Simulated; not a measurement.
# HgNi3ClPtMn3N, r2SCAN: a self-consistent calculation at fixed positions

Program: an electronic-structure code (development build), plane waves with its own PAW datasets. The cell is a stack of two films. It was generated, and needn't be a real material.

## Input

Lengths are in Å, energies in eV and positions fractional. Keys for the starting density, mixing and convergence are left out.

```yaml
crystal:
  lattice:
    - [4.052567, 0.025421, 0.052918]
    - [-0.025421, -4.096663, -0.00532]
    - [0.119767, 0.012042, 9.251038]
  atoms:
    - { symbol: Hg, position: [0.187192, 0.387794, 0.359252], spin: 0.0 }
    - { symbol: Ni, position: [0.181542, 0.88153, 0.114263], spin: 2.0 }
    - { symbol: Ni, position: [0.665396, 0.879737, 0.3559], spin: 2.0 }
    - { symbol: Ni, position: [0.699138, 0.374993, 0.120801], spin: 2.0 }
    - { symbol: Cl, position: [0.703921, 0.873568, 0.12268], spin: 0.0 }
    - { symbol: Pt, position: [0.181493, 0.525813, 0.648166], spin: 0.0 }
    - { symbol: Mn, position: [0.177977, 0.040264, 0.842889], spin: 4.5 }
    - { symbol: Mn, position: [0.694033, 0.009621, 0.650303], spin: 4.5 }
    - { symbol: Mn, position: [0.713055, 0.550362, 0.838222], spin: 4.5 }
    - { symbol: "N", position: [0.712885, 0.024756, 0.840228], spin: 0.0 }
kpoints:
  mp_grid: { grid: [5, 5, 2], shift: [0.0, 0.5, 0.5] }
magnetization:
  spin_polarized: true
scf:
  occupations: { method: fermi_dirac }
hamiltonian:
  pseudopotentials: { kind: paw }
  xc: r2scan
basis:
  ecutwfc: 500
```

## Result

- Free energy: -57078.8988 eV per cell, -5707.8899 eV per atom (its zero depends on the PAW datasets)
- Energy extrapolated to zero smearing: -57078.8388 eV per cell
- Valence electrons: 149
- k-points at the start of the run: 25
- Spin: collinear
- Total spin moment of the cell: about 4.0 μB

Electrons near each atom are the smooth valence density's integral over a sphere (radii in Å: Hg 1.40, Ni 1.38, Cl 1.28, Pt 1.40, Mn 1.40, N 1.02). The spheres may overlap, only waves up to 11 Å⁻¹ are summed, and the values aren't ionic charges. The spin moments are the program's own, from other spheres that don't overlap.

| Atom | Electrons | Spin moment, μB |
|---|---|---|
| Hg 1 | 18.56 | -0.01 |
| Ni 2 | 18.12 | 0.17 |
| Ni 3 | 17.44 | 0.04 |
| Ni 4 | 17.99 | 0.08 |
| Cl 5 | 7.11 | 0.01 |
| Pt 6 | 17.02 | 0.18 |
| Mn 7 | 14.62 | 3.23 |
| Mn 8 | 14.72 | -3.09 |
| Mn 9 | 14.58 | 3.36 |
| N 10 | 5.19 | -0.06 |

Long-wave Fourier components of the smooth valence density, as its integral over the cell times exp(-iG·r), in electrons:

| h k l | d, Å | Re | Im |
|---|---|---|---|
| 0 0 1 | 9.249 | 7.02 | -2.85 |
| 0 0 2 | 4.624 | -24.3 | -4.47 |
| 0 1 0 | 4.096 | 6.01 | 5.06 |
| 1 0 0 | 4.051 | 1.48 | 7.95 |
| 0 1 -1 | 3.749 | 5.49 | 0.60 |
| 1 0 1 | 3.747 | 1.48 | 10.5 |
| 0 1 1 | 3.742 | 7.45 | 1.36 |
| 1 0 -1 | 3.676 | 1.69 | 2.50 |
| 1 0 2 | 3.087 | 0.74 | -5.96 |
| 0 0 3 | 3.083 | 1.24 | -26.3 |
| 0 1 -2 | 3.070 | -2.62 | -1.98 |
| 0 1 2 | 3.063 | 1.36 | 1.31 |
| 1 0 -2 | 3.009 | 0.58 | -1.79 |
| 1 -1 0 | 2.899 | -1.25 | 7.38 |

This state isn't known to be the ground state.
